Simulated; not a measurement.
# I4Pt8, r2SCAN: a self-consistent calculation at fixed positions

Program: an electronic-structure code (development build), plane waves with its own PAW datasets. The cell is a known structure type with other elements put in, at an estimated volume. It was generated, and needn't be a real material.

## Input

Lengths are in Å, energies in eV and positions fractional. Keys for the starting density, mixing and convergence are left out.

```yaml
crystal:
  lattice:
    - [5.725346, 0.0, 0.0]
    - [0.0, 5.725346, 0.0]
    - [0.0, 0.0, 5.725346]
  atoms:
    - { symbol: I, position: [0.0, 0.0, 0.0] }
    - { symbol: I, position: [0.5, 0.0, 0.5] }
    - { symbol: I, position: [0.5, 0.5, 0.0] }
    - { symbol: I, position: [0.0, 0.5, 0.5] }
    - { symbol: Pt, position: [0.3473, 0.3473, 0.3473] }
    - { symbol: Pt, position: [0.1527, 0.6527, 0.8473] }
    - { symbol: Pt, position: [0.8473, 0.1527, 0.6527] }
    - { symbol: Pt, position: [0.6527, 0.8473, 0.1527] }
    - { symbol: Pt, position: [0.6527, 0.6527, 0.6527] }
    - { symbol: Pt, position: [0.8473, 0.3473, 0.1527] }
    - { symbol: Pt, position: [0.1527, 0.8473, 0.3473] }
    - { symbol: Pt, position: [0.3473, 0.1527, 0.8473] }
kpoints:
  mp_grid: { grid: [3, 3, 3], shift: [0.5, 0.5, 0.5] }
magnetization:
  spin_polarized: false
scf:
  occupations: { method: fermi_dirac }
  lower_state_search: "off"
hamiltonian:
  pseudopotentials: { kind: paw }
  xc: r2scan
basis:
  ecutwfc: 500
```

## Result

- Free energy: -130377.9879 eV per cell, -10864.8323 eV per atom (its zero depends on the PAW datasets)
- Energy extrapolated to zero smearing: -130377.7887 eV per cell
- Valence electrons: 212
- k-points at the start of the run: 4
- Spin: not polarised

Electrons near each atom are the smooth valence density's integral over a sphere (radii in Å: I 1.40, Pt 1.40). The spheres may overlap, only waves up to 11 Å⁻¹ are summed, and the values aren't ionic charges.

| Atom | Electrons |
|---|---|
| I 1 | 16.44 |
| I 2 | 16.44 |
| I 3 | 16.44 |
| I 4 | 16.44 |
| Pt 5 | 17.77 |
| Pt 6 | 17.77 |
| Pt 7 | 17.77 |
| Pt 8 | 17.77 |
| Pt 9 | 17.77 |
| Pt 10 | 17.77 |
| Pt 11 | 17.77 |
| Pt 12 | 17.77 |

Long-wave Fourier components of the smooth valence density, as its integral over the cell times exp(-iG·r), in electrons:

| h k l | d, Å | Re | Im |
|---|---|---|---|
| 1 1 1 | 3.305 | 25.2 | 0.00 |
| 1 1 -1 | 3.305 | 25.2 | 0.00 |
| 1 -1 1 | 3.305 | 25.2 | 0.00 |
| 1 -1 -1 | 3.305 | 25.2 | 0.00 |
| 0 0 2 | 2.863 | 9.93 | 0.00 |
| 0 2 0 | 2.863 | 9.93 | 0.00 |
| 2 0 0 | 2.863 | 9.93 | 0.00 |
| 0 2 1 | 2.561 | 57.0 | 0.00 |
| 0 2 -1 | 2.561 | -57.0 | 0.00 |
| 1 0 2 | 2.561 | 57.0 | 0.00 |
| 1 0 -2 | 2.561 | -57.0 | 0.00 |
| 2 1 0 | 2.561 | 57.0 | 0.00 |
| 2 -1 0 | 2.561 | -57.0 | 0.00 |
| 1 1 2 | 2.337 | -29.1 | 0.00 |

This state isn't known to be the ground state.
